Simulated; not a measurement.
# SrAs3Rh6, PBE: a self-consistent calculation at fixed positions

Program: an electronic-structure code (development build), plane waves with its own PAW datasets. The cell is a crystal's, with a point defect. It was generated, and needn't be a real material.

## Input

Lengths are in Å, energies in eV and positions fractional. Keys for the starting density, mixing and convergence are left out.

```yaml
crystal:
  lattice:
    - [7.22668, -0.207422, 0.017857]
    - [-3.792973, 6.375492, -0.001421]
    - [0.009463, 0.004594, 3.812291]
  atoms:
    - { symbol: Sr, position: [0.011131, 0.053193, 0.963909] }
    - { symbol: As, position: [0.862145, 0.206901, 0.583218] }
    - { symbol: As, position: [0.838777, 0.627683, 0.448067] }
    - { symbol: Rh, position: [0.532231, 0.474033, 0.062916] }
    - { symbol: Rh, position: [0.92881, 0.481566, 0.974685] }
    - { symbol: Rh, position: [0.585031, 0.085186, 0.921946] }
    - { symbol: As, position: [0.304558, 0.652693, 0.996216] }
    - { symbol: Rh, position: [0.203285, 0.727721, 0.476193] }
    - { symbol: Rh, position: [0.620227, 0.771595, 0.494569] }
    - { symbol: Rh, position: [0.180211, 0.405064, 0.476293] }
kpoints:
  mp_grid: { grid: [3, 3, 5], shift: [0.0, 0.0, 0.5] }
magnetization:
  spin_polarized: false
scf:
  occupations: { method: fermi_dirac }
  lower_state_search: "off"
hamiltonian:
  pseudopotentials: { kind: paw }
  xc: pbe
basis:
  ecutwfc: 420
```

## Result

- Free energy: -56526.2634 eV per cell, -5652.6263 eV per atom (its zero depends on the PAW datasets)
- Energy extrapolated to zero smearing: -56526.1322 eV per cell
- Valence electrons: 157
- k-points at the start of the run: 23
- Spin: not polarised

Electrons near each atom are the smooth valence density's integral over a sphere (radii in Å: Sr 1.40, As 1.40, Rh 1.40). The spheres may overlap, only waves up to 11 Å⁻¹ are summed, and the values aren't ionic charges.

| Atom | Electrons |
|---|---|
| Sr 1 | 8.33 |
| As 2 | 15.57 |
| As 3 | 14.68 |
| Rh 4 | 16.22 |
| Rh 5 | 16.81 |
| Rh 6 | 16.33 |
| As 7 | 15.17 |
| Rh 8 | 17.05 |
| Rh 9 | 16.40 |
| Rh 10 | 17.19 |

Long-wave Fourier components of the smooth valence density, as its integral over the cell times exp(-iG·r), in electrons:

| h k l | d, Å | Re | Im |
|---|---|---|---|
| 1 -1 0 | 6.415 | -23.5 | 25.9 |
| 0 1 0 | 6.264 | -35.4 | 14.6 |
| 1 0 0 | 6.105 | 4.78 | 7.96 |
| 0 0 1 | 3.812 | -6.03 | 2.54 |
| 1 -2 0 | 3.708 | -11.4 | 5.60 |
| 2 -1 0 | 3.609 | 1.69 | 5.87 |
| 1 1 0 | 3.528 | 2.08 | 1.22 |
| 1 -1 1 | 3.282 | -14.3 | -27.1 |
| 1 -1 -1 | 3.273 | 0.69 | -1.21 |
| 0 1 1 | 3.260 | 10.6 | -2.11 |
| 0 1 -1 | 3.253 | -11.5 | -29.1 |
| 1 0 1 | 3.242 | -24.7 | 2.78 |
| 1 0 -1 | 3.225 | -11.9 | -3.35 |
| 2 -2 0 | 3.208 | 12.7 | -4.84 |

This state isn't known to be the ground state.
